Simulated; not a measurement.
# Ni2Si2Nd, r2SCAN: a self-consistent calculation at fixed positions

Program: an electronic-structure code (development build), plane waves with its own PAW datasets. The cell is a slab in vacuum. It was generated, and needn't be a real material.

## Input

Lengths are in Å, energies in eV and positions fractional. Keys for the starting density, mixing and convergence are left out.

```yaml
crystal:
  lattice:
    - [5.588537, 0.0, 0.0]
    - [-1.63471, -3.963651, 0.0]
    - [0.0, 0.0, 13.354174]
  atoms:
    - { symbol: Ni, position: [0.68304, 0.84898, 0.167833], spin: 2.0 }
    - { symbol: Ni, position: [0.555466, 0.280844, 0.032268], spin: -2.0 }
    - { symbol: Si, position: [0.269563, 0.612192, 0.073434] }
    - { symbol: Si, position: [0.972432, 0.500974, 0.126056] }
    - { symbol: Nd, position: [0.241229, 0.156313, 0.239284], spin: 3.0 }
kpoints:
  mp_grid: { grid: [4, 5, 1], shift: [0.0, 0.0, 0.0] }
magnetization:
  spin_polarized: true
scf:
  occupations: { method: cold, width: 0.2354 }
hamiltonian:
  pseudopotentials: { kind: paw }
  xc: r2scan
basis:
  ecutwfc: 500
```

## Result

- Free energy: -20307.0955 eV per cell, -4061.4191 eV per atom (its zero depends on the PAW datasets)
- Energy extrapolated to zero smearing: -20307.0850 eV per cell
- Valence electrons: 58
- k-points at the start of the run: 11
- Spin: collinear
- Total spin moment of the cell: about 3.2 μB

Electrons near each atom are the smooth valence density's integral over a sphere (radii in Å: Ni 1.38, Si 1.40, Nd 1.40). The spheres may overlap, only waves up to 11 Å⁻¹ are summed, and the values aren't ionic charges. The spin moments are the program's own, from other spheres that don't overlap.

| Atom | Electrons | Spin moment, μB |
|---|---|---|
| Ni 1 | 17.35 | -0.33 |
| Ni 2 | 17.21 | -0.54 |
| Si 3 | 3.97 | 0.00 |
| Si 4 | 4.02 | 0.00 |
| Nd 5 | 11.58 | 3.50 |

Long-wave Fourier components of the smooth valence density, as its integral over the cell times exp(-iG·r), in electrons:

| h k l | d, Å | Re | Im |
|---|---|---|---|
| 0 0 1 | 13.354 | 33.2 | -36.7 |
| 0 0 2 | 6.677 | -2.95 | -28.6 |
| 1 0 0 | 5.166 | -18.9 | 7.94 |
| 1 0 1 | 4.818 | -13.1 | 16.3 |
| 1 0 -1 | 4.818 | -19.5 | 3.20 |
| 0 0 3 | 4.451 | -6.23 | -3.05 |
| 1 0 2 | 4.086 | 0.78 | 14.3 |
| 1 0 -2 | 4.086 | -22.0 | -3.98 |
| 0 1 0 | 3.964 | 7.30 | -8.34 |
| 1 -1 0 | 3.957 | 9.83 | -4.84 |
| 0 1 1 | 3.800 | 0.51 | -17.5 |
| 0 1 -1 | 3.800 | -1.96 | 1.93 |
| 1 -1 1 | 3.794 | 4.39 | -18.8 |
| 1 -1 -1 | 3.794 | -4.67 | 4.34 |

This state isn't known to be the ground state. An open f shell has many self-consistent states, and a run often ends in a higher one.
